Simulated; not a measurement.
# Fe5Th, BLYP: a self-consistent calculation at fixed positions

Program: an electronic-structure code (development build), plane waves with its own PAW datasets. The cell is strained, with displaced atoms. It was generated, and needn't be a real material.

## Input

Lengths are in Å, energies in eV and positions fractional. Keys for the starting density, mixing and convergence are left out.

```yaml
crystal:
  lattice:
    - [5.095699, 0.01035, 0.033537]
    - [-2.538886, 4.442676, 0.020489]
    - [0.026536, 0.034041, 4.048369]
  atoms:
    - { symbol: Fe, position: [0.311125, 0.649319, 0.076665] }
    - { symbol: Fe, position: [0.675276, 0.383766, 0.065886] }
    - { symbol: Fe, position: [0.499485, 0.987202, 0.492884] }
    - { symbol: Fe, position: [0.513613, 0.507736, 0.47177] }
    - { symbol: Fe, position: [0.973976, 0.498272, 0.497494] }
    - { symbol: Th, position: [0.014722, 0.061971, 0.030785] }
kpoints:
  mp_grid: { grid: [4, 4, 5], shift: [0.0, 0.5, 0.0] }
magnetization:
  spin_polarized: false
scf:
  occupations: { method: fermi_dirac }
  lower_state_search: "off"
hamiltonian:
  pseudopotentials: { kind: paw }
  xc: blyp
basis:
  ecutwfc: 420
```

## Result

- Free energy: -35704.6791 eV per cell, -5950.7799 eV per atom (its zero depends on the PAW datasets)
- Energy extrapolated to zero smearing: -35704.4496 eV per cell
- Valence electrons: 92
- k-points at the start of the run: 40
- Spin: not polarised

Electrons near each atom are the smooth valence density's integral over a sphere (radii in Å: Fe 1.40, Th 1.40). The spheres may overlap, only waves up to 11 Å⁻¹ are summed, and the values aren't ionic charges.

| Atom | Electrons |
|---|---|
| Fe 1 | 16.16 |
| Fe 2 | 16.25 |
| Fe 3 | 15.85 |
| Fe 4 | 16.25 |
| Fe 5 | 16.09 |
| Th 6 | 8.66 |

Long-wave Fourier components of the smooth valence density, as the integral over the cell of the density times exp(-iG·r), in electrons:

| h k l | d, Å | Re | Im |
|---|---|---|---|
| 0 1 0 | 4.447 | -25.4 | 0.83 |
| 1 0 0 | 4.429 | -18.1 | 2.21 |
| 1 -1 0 | 4.414 | -17.5 | -1.04 |
| 0 0 1 | 4.048 | -9.45 | -15.8 |
| 0 1 1 | 3.019 | 2.02 | 6.03 |
| 1 0 1 | 3.018 | 5.95 | 2.48 |
| 1 -1 1 | 2.988 | 7.24 | 2.85 |
| 1 -1 -1 | 2.979 | 6.74 | -1.09 |
| 0 1 -1 | 2.969 | -0.16 | -9.19 |
| 1 0 -1 | 2.959 | 7.15 | -8.90 |
| 1 1 0 | 2.567 | 11.6 | -6.50 |
| 1 -2 0 | 2.558 | 10.5 | 9.48 |
| 2 -1 0 | 2.548 | 13.0 | 1.71 |
| 0 2 0 | 2.224 | 27.0 | 0.05 |

This state isn't known to be the ground state. Spin polarisation was switched off, and a magnetic state may lie much lower.
